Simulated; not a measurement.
# As5CoHo, r2SCAN: a self-consistent calculation at fixed positions

Program: an electronic-structure code (development build), plane waves with its own PAW datasets. The cell is a known structure type with other elements put in, at an estimated volume. It was generated, and needn't be a real material.

## Input

Lengths are in Å, energies in eV and positions fractional. Keys for the starting density, mixing and convergence are left out.

```yaml
crystal:
  lattice:
    - [4.317418, 0.0, 0.0]
    - [0.0, 4.317418, 0.0]
    - [0.0, 0.0, 7.036813]
  atoms:
    - { symbol: As, position: [0.0, 0.5, 0.3051] }
    - { symbol: As, position: [0.5, 0.0, 0.3051] }
    - { symbol: As, position: [0.0, 0.5, 0.6949] }
    - { symbol: As, position: [0.5, 0.0, 0.6949] }
    - { symbol: Co, position: [0.0, 0.0, 0.5] }
    - { symbol: As, position: [0.5, 0.5, 0.0] }
    - { symbol: Ho, position: [0.0, 0.0, 0.0] }
kpoints:
  mp_grid: { grid: [4, 4, 3], shift: [0.5, 0.5, 0.5] }
magnetization:
  spin_polarized: false
scf:
  occupations: { method: gaussian, width: 0.0414 }
  lower_state_search: standard
hamiltonian:
  pseudopotentials: { kind: paw }
  xc: r2scan
basis:
  ecutwfc: 500
```

## Result

- Free energy: -40782.9706 eV per cell, -5826.1387 eV per atom (its zero depends on the PAW datasets)
- Energy extrapolated to zero smearing: -40782.9560 eV per cell
- Valence electrons: 113
- k-points at the start of the run: 24 (the crystal's symmetry wasn't imposed)
- Spin: not polarised

Electrons near each atom are the smooth valence density's integral over a sphere (radii in Å: As 1.40, Co 1.39, Ho 1.40). The spheres may overlap, only waves up to 11 Å⁻¹ are summed, and the values aren't ionic charges.

| Atom | Electrons |
|---|---|
| As 1 | 13.98 |
| As 2 | 13.98 |
| As 3 | 13.98 |
| As 4 | 13.98 |
| Co 5 | 16.79 |
| As 6 | 13.93 |
| Ho 7 | 18.95 |

Long-wave Fourier components of the smooth valence density, as its integral over the cell times exp(-iG·r), in electrons:

| h k l | d, Å | Re | Im |
|---|---|---|---|
| 0 0 1 | 7.037 | -1.89 | 0.00 |
| 0 1 0 | 4.317 | 18.9 | 0.00 |
| 1 0 0 | 4.317 | 18.9 | 0.00 |
| 0 1 1 | 3.680 | -9.83 | 0.00 |
| 0 1 -1 | 3.680 | -9.83 | 0.00 |
| 1 0 1 | 3.680 | -9.83 | 0.00 |
| 1 0 -1 | 3.680 | -9.83 | 0.00 |
| 0 0 2 | 3.518 | 5.62 | 0.00 |
| 1 1 0 | 3.053 | -4.00 | 0.00 |
| 1 -1 0 | 3.053 | -4.00 | 0.00 |
| 1 1 1 | 2.801 | 23.2 | 0.00 |
| 1 1 -1 | 2.801 | 23.2 | 0.00 |
| 1 -1 1 | 2.801 | 23.2 | 0.00 |
| 1 -1 -1 | 2.801 | 23.2 | 0.00 |

This state isn't known to be the ground state.
